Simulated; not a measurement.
# Pb2Rh2, BLYP: a self-consistent calculation at fixed positions

Program: an electronic-structure code (development build), plane waves with its own PAW datasets. The cell is a known structure type with other elements put in, at an estimated volume. It was generated, and needn't be a real material.

## Input

Lengths are in Å, energies in eV and positions fractional. Keys for the starting density, mixing and convergence are left out.

```yaml
crystal:
  lattice:
    - [4.20058066, 0.0, 0.0]
    - [-2.10028983, 3.63781071, 0.0]
    - [0.0, 0.0, 5.39370288]
  atoms:
    - { symbol: Pb, position: [0.0, 0.0, 0.0] }
    - { symbol: Pb, position: [0.0, 0.0, 0.5] }
    - { symbol: Rh, position: [0.3333, 0.6667, 0.25], spin: 1.0 }
    - { symbol: Rh, position: [0.6666, 0.3333, 0.75], spin: 1.0 }
kpoints:
  mp_grid: { grid: [5, 5, 4], shift: [0.0, 0.0, 0.5] }
magnetization:
  spin_polarized: true
scf:
  occupations: { method: gaussian, width: 0.1176 }
hamiltonian:
  pseudopotentials: { kind: paw }
  xc: blyp
basis:
  ecutwfc: 420
```

## Result

- Free energy: -36700.9758 eV per cell, -9175.2439 eV per atom (its zero depends on the PAW datasets)
- Energy extrapolated to zero smearing: -36700.9679 eV per cell
- Valence electrons: 62
- k-points at the start of the run: 18
- Spin: collinear, with every site's spin moment under 0.01 μB

Electrons near each atom are the smooth valence density's integral over a sphere (radii in Å: Pb 1.40, Rh 1.40). The spheres may overlap, only waves up to 11 Å⁻¹ are summed, and the values aren't ionic charges.

| Atom | Electrons |
|---|---|
| Pb 1 | 12.37 |
| Pb 2 | 12.37 |
| Rh 3 | 16.26 |
| Rh 4 | 16.26 |

Long-wave Fourier components of the smooth valence density, as the integral over the cell of the density times exp(-iG·r), in electrons:

| h k l | d, Å | Re | Im |
|---|---|---|---|
| 0 1 0 | 3.638 | 5.43 | 0.00 |
| 1 -1 0 | 3.638 | 5.42 | 0.00 |
| 1 0 0 | 3.638 | 5.42 | 0.00 |
| 0 1 1 | 3.016 | 18.7 | 0.00 |
| 0 1 -1 | 3.016 | -18.7 | 0.00 |
| 1 0 1 | 3.016 | -18.7 | -0.01 |
| 1 0 -1 | 3.016 | 18.7 | 0.01 |
| 1 -1 1 | 3.016 | 18.7 | 0.01 |
| 1 -1 -1 | 3.016 | -18.7 | -0.01 |
| 0 0 2 | 2.697 | -6.29 | 0.00 |
| 0 1 2 | 2.167 | 17.3 | 0.00 |
| 0 1 -2 | 2.167 | 17.3 | 0.00 |
| 1 0 2 | 2.167 | 17.3 | 0.00 |
| 1 0 -2 | 2.167 | 17.3 | 0.00 |

This state isn't known to be the ground state.
